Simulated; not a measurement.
# K2LiAlF6, a composed functional: a self-consistent calculation at fixed positions

Program: an electronic-structure code (development build), plane waves with its own PAW datasets. The cell matches entry 6000427 of the Crystallography Open Database, at 1.004 times its volume per atom.

## Input

Lengths are in Å, energies in eV and positions fractional. Keys for the starting density, mixing and convergence are left out.

```yaml
crystal:
  lattice:
    - [0.0, 3.926409, 3.926409]
    - [3.926409, 0.0, 3.926409]
    - [3.926409, 3.926409, 0.0]
  atoms:
    - { symbol: K, position: [0.25, 0.25, 0.25] }
    - { symbol: K, position: [0.75, 0.75, 0.75] }
    - { symbol: Li, position: [0.5, 0.5, 0.5] }
    - { symbol: Al, position: [0.0, 0.0, 0.0] }
    - { symbol: F, position: [0.7689, 0.2311, 0.2311] }
    - { symbol: F, position: [0.2311, 0.7689, 0.2311] }
    - { symbol: F, position: [0.2311, 0.7689, 0.7689] }
    - { symbol: F, position: [0.7689, 0.2311, 0.7689] }
    - { symbol: F, position: [0.2311, 0.2311, 0.7689] }
    - { symbol: F, position: [0.7689, 0.7689, 0.2311] }
kpoints:
  mp_grid: { grid: [4, 4, 4], shift: [0.0, 0.0, 0.0] }
magnetization:
  spin_polarized: false
scf:
  occupations: { method: fermi_dirac }
  lower_state_search: "off"
hamiltonian:
  pseudopotentials: { kind: paw }
  xc: { exchange: r2scan, correlation: pbe }
basis:
  ecutwfc: 500
```

## Result

- Free energy: -8706.8532 eV per cell, -870.6853 eV per atom (its zero depends on the PAW datasets)
- Energy extrapolated to zero smearing: -8706.8532 eV per cell
- Valence electrons: 66
- k-points at the start of the run: 8
- Spin: not polarised

Electrons near each atom are the smooth valence density's integral over a sphere (radii in Å: K 1.40, Li 1.40, Al 1.40, F 0.96). The spheres may overlap, only waves up to 11 Å⁻¹ are summed, and the values aren't ionic charges.

| Atom | Electrons |
|---|---|
| K 1 | 7.87 |
| K 2 | 7.87 |
| Li 3 | 2.97 |
| Al 4 | 4.62 |
| F 5 | 6.82 |
| F 6 | 6.82 |
| F 7 | 6.82 |
| F 8 | 6.82 |
| F 9 | 6.82 |
| F 10 | 6.82 |

Long-wave Fourier components of the smooth valence density, as its integral over the cell times exp(-iG·r), in electrons:

| h k l | d, Å | Re | Im |
|---|---|---|---|
| 0 0 1 | 4.534 | 3.57 | 0.00 |
| 0 1 0 | 4.534 | 3.57 | 0.00 |
| 1 0 0 | 4.534 | 3.57 | 0.00 |
| 1 1 1 | 4.534 | 3.57 | 0.00 |
| 0 1 1 | 3.926 | 3.32 | 0.00 |
| 1 0 1 | 3.926 | 3.32 | 0.00 |
| 1 1 0 | 3.926 | 3.32 | 0.00 |
| 0 1 -1 | 2.776 | 1.36 | 0.00 |
| 1 0 -1 | 2.776 | 1.36 | 0.00 |
| 1 1 2 | 2.776 | 1.36 | 0.00 |
| 1 2 1 | 2.776 | 1.36 | 0.00 |
| 1 -1 0 | 2.776 | 1.36 | 0.00 |
| 2 1 1 | 2.776 | 1.36 | 0.00 |
| 0 1 2 | 2.368 | -2.64 | 0.00 |

This state isn't known to be the ground state.
